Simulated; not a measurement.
# H8Cl2N4Zn, PBE: a self-consistent calculation at fixed positions

Program: an electronic-structure code (development build), plane waves with its own PAW datasets. The cell is strained, with displaced atoms. It was generated, and needn't be a real material.

## Input

Lengths are in Å, energies in eV and positions fractional. Keys for the starting density, mixing and convergence are left out.

```yaml
crystal:
  lattice:
    - [4.611755, 4.078968, -0.091281]
    - [4.502613, -3.955081, -0.059255]
    - [1.187709, 0.031329, -4.053212]
  atoms:
    - { symbol: H, position: [0.285811, 0.980187, 0.459871] }
    - { symbol: H, position: [0.999307, 0.686741, 0.552373] }
    - { symbol: H, position: [0.673433, 0.010431, 0.522513] }
    - { symbol: H, position: [0.989281, 0.327811, 0.479917] }
    - { symbol: Cl, position: [0.27795, 0.273116, 0.990063] }
    - { symbol: Cl, position: [0.705601, 0.703916, 0.997862] }
    - { symbol: "N", position: [0.244928, 0.872885, 0.642163] }
    - { symbol: "N", position: [0.158175, 0.755789, 0.372692] }
    - { symbol: "N", position: [0.774806, 0.137491, 0.366192] }
    - { symbol: "N", position: [0.858276, 0.243936, 0.621133] }
    - { symbol: H, position: [0.383192, 0.737396, 0.709248] }
    - { symbol: H, position: [0.289907, 0.633921, 0.302877] }
    - { symbol: H, position: [0.625808, 0.247292, 0.314057] }
    - { symbol: H, position: [0.716869, 0.378946, 0.664183] }
    - { symbol: Zn, position: [0.99319, 0.009328, 0.978613] }
kpoints:
  mp_grid: { grid: [3, 3, 5], shift: [0.0, 0.5, 0.5] }
magnetization:
  spin_polarized: false
scf:
  occupations: { method: fermi_dirac }
  lower_state_search: "off"
hamiltonian:
  pseudopotentials: { kind: paw }
  xc: pbe
basis:
  ecutwfc: 420
```

## Result

- Free energy: -7143.9426 eV per cell, -476.2628 eV per atom (its zero depends on the PAW datasets)
- Energy extrapolated to zero smearing: -7143.9426 eV per cell
- Valence electrons: 54
- k-points at the start of the run: 23
- Spin: not polarised

Electrons near each atom are the smooth valence density's integral over a sphere (radii in Å: H 0.66, Cl 1.28, N 1.02, Zn 1.40). The spheres may overlap, only waves up to 11 Å⁻¹ are summed, and the values aren't ionic charges.

| Atom | Electrons |
|---|---|
| H 1 | 1.23 |
| H 2 | 0.75 |
| H 3 | 0.90 |
| H 4 | 0.99 |
| Cl 5 | 6.22 |
| Cl 6 | 6.19 |
| N 7 | 5.27 |
| N 8 | 5.08 |
| N 9 | 5.23 |
| N 10 | 5.26 |
| H 11 | 0.75 |
| H 12 | 0.88 |
| H 13 | 0.83 |
| H 14 | 0.78 |
| Zn 15 | 11.43 |

Long-wave Fourier components of the smooth valence density, as its integral over the cell times exp(-iG·r), in electrons:

| h k l | d, Å | Re | Im |
|---|---|---|---|
| 1 0 0 | 5.973 | 13.7 | -0.04 |
| 0 1 0 | 5.833 | 14.2 | -0.86 |
| 1 1 0 | 4.351 | 15.3 | -2.38 |
| 0 0 1 | 4.033 | 4.86 | 1.70 |
| 1 -1 0 | 4.016 | 4.65 | 1.15 |
| 1 0 1 | 3.723 | 4.20 | 1.19 |
| 0 1 1 | 3.666 | 4.18 | 0.96 |
| 1 1 1 | 3.525 | 0.43 | -0.18 |
| 1 0 -1 | 3.059 | 2.20 | -0.91 |
| 0 1 -1 | 3.052 | 2.71 | -1.40 |
| 2 0 0 | 2.987 | -7.28 | 0.95 |
| 0 2 0 | 2.917 | -5.69 | -1.74 |
| 1 -1 1 | 2.856 | 23.1 | 1.88 |
| 1 -1 -1 | 2.835 | 21.4 | -0.96 |

This state isn't known to be the ground state.
